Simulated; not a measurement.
# YF6Cr, PBE +U: a self-consistent calculation at fixed positions

Program: an electronic-structure code (development build), plane waves with its own PAW datasets. The cell is a known structure type with other elements put in, then strained and with its atoms displaced. It was generated, and needn't be a real material.

## Input

Lengths are in Å, energies in eV and positions fractional. Keys for the starting density, mixing and convergence are left out.

```yaml
crystal:
  lattice:
    - [3.511095, 2.036127, 2.275148]
    - [-3.503128, 2.027674, 2.270353]
    - [-0.003337, -4.058558, 2.268046]
  atoms:
    - { symbol: "Y", position: [0.491765, 0.500324, 0.508224] }
    - { symbol: F, position: [0.26392, 0.89135, 0.258808] }
    - { symbol: F, position: [0.26128, 0.271466, 0.893677] }
    - { symbol: F, position: [0.891654, 0.269517, 0.263652] }
    - { symbol: F, position: [0.748144, 0.115806, 0.7255] }
    - { symbol: F, position: [0.112296, 0.748792, 0.740368] }
    - { symbol: F, position: [0.745824, 0.727025, 0.113139] }
    - { symbol: Cr, position: [0.997849, 0.00841, 0.997515] }
kpoints:
  mp_grid: { grid: [4, 4, 4], shift: [0.5, 0.5, 0.5] }
magnetization:
  spin_polarized: true
scf:
  occupations: { method: methfessel_paxton, width: 0.2393 }
hamiltonian:
  pseudopotentials: { kind: paw }
  xc: pbe
  hubbard:
    projectors: all-electron-ortho-atomic
    sites: [{ species: Cr, l: d, u_eff: 3.69 }]
basis:
  ecutwfc: 420
```

## Result

- Free energy: -12081.2204 eV per cell, -1510.1525 eV per atom (its zero depends on the PAW datasets)
- Energy extrapolated to zero smearing: -12081.2204 eV per cell
- Valence electrons: 67
- k-points at the start of the run: 32
- Spin: collinear
- Total spin moment of the cell: about 3.0 μB

Electrons near each atom are the smooth valence density's integral over a sphere (radii in Å: Y 1.40, F 0.96, Cr 1.40). The spheres may overlap, only waves up to 11 Å⁻¹ are summed, and the values aren't ionic charges. The spin moments are the program's own, from other spheres that don't overlap.

| Atom | Electrons | Spin moment, μB |
|---|---|---|
| Y 1 | 8.34 | 0.01 |
| F 2 | 6.77 | 0.02 |
| F 3 | 6.79 | 0.02 |
| F 4 | 6.78 | 0.02 |
| F 5 | 6.79 | 0.02 |
| F 6 | 6.79 | 0.02 |
| F 7 | 6.76 | 0.02 |
| Cr 8 | 16.10 | 2.19 |

Eigenvalues of the Hubbard occupation matrices (spin up; spin down):

- Cr 8 3d: 0.26 0.27 0.97 0.98 0.98; 0.10 0.10 0.11 0.22 0.23

Long-wave Fourier components of the smooth valence density, as its integral over the cell times exp(-iG·r), in electrons:

| h k l | d, Å | Re | Im |
|---|---|---|---|
| 1 0 0 | 4.543 | 12.6 | -0.30 |
| 0 0 1 | 4.537 | 11.7 | 0.26 |
| 0 1 0 | 4.532 | 11.2 | -0.74 |
| 1 0 -1 | 3.518 | 11.5 | -0.41 |
| 0 1 -1 | 3.510 | 10.4 | -0.52 |
| 1 -1 0 | 3.507 | 11.4 | 0.42 |
| 1 1 0 | 2.975 | 16.6 | -0.77 |
| 1 0 1 | 2.972 | 16.3 | -0.29 |
| 0 1 1 | 2.970 | 15.3 | 0.21 |
| 1 1 -1 | 2.782 | 13.0 | -2.30 |
| 1 -1 -1 | 2.776 | 14.1 | -1.04 |
| 1 -1 1 | 2.774 | 12.8 | 0.38 |
| 2 0 0 | 2.271 | -5.19 | 1.62 |
| 1 1 1 | 2.271 | -19.6 | 0.87 |

This state isn't known to be the ground state.
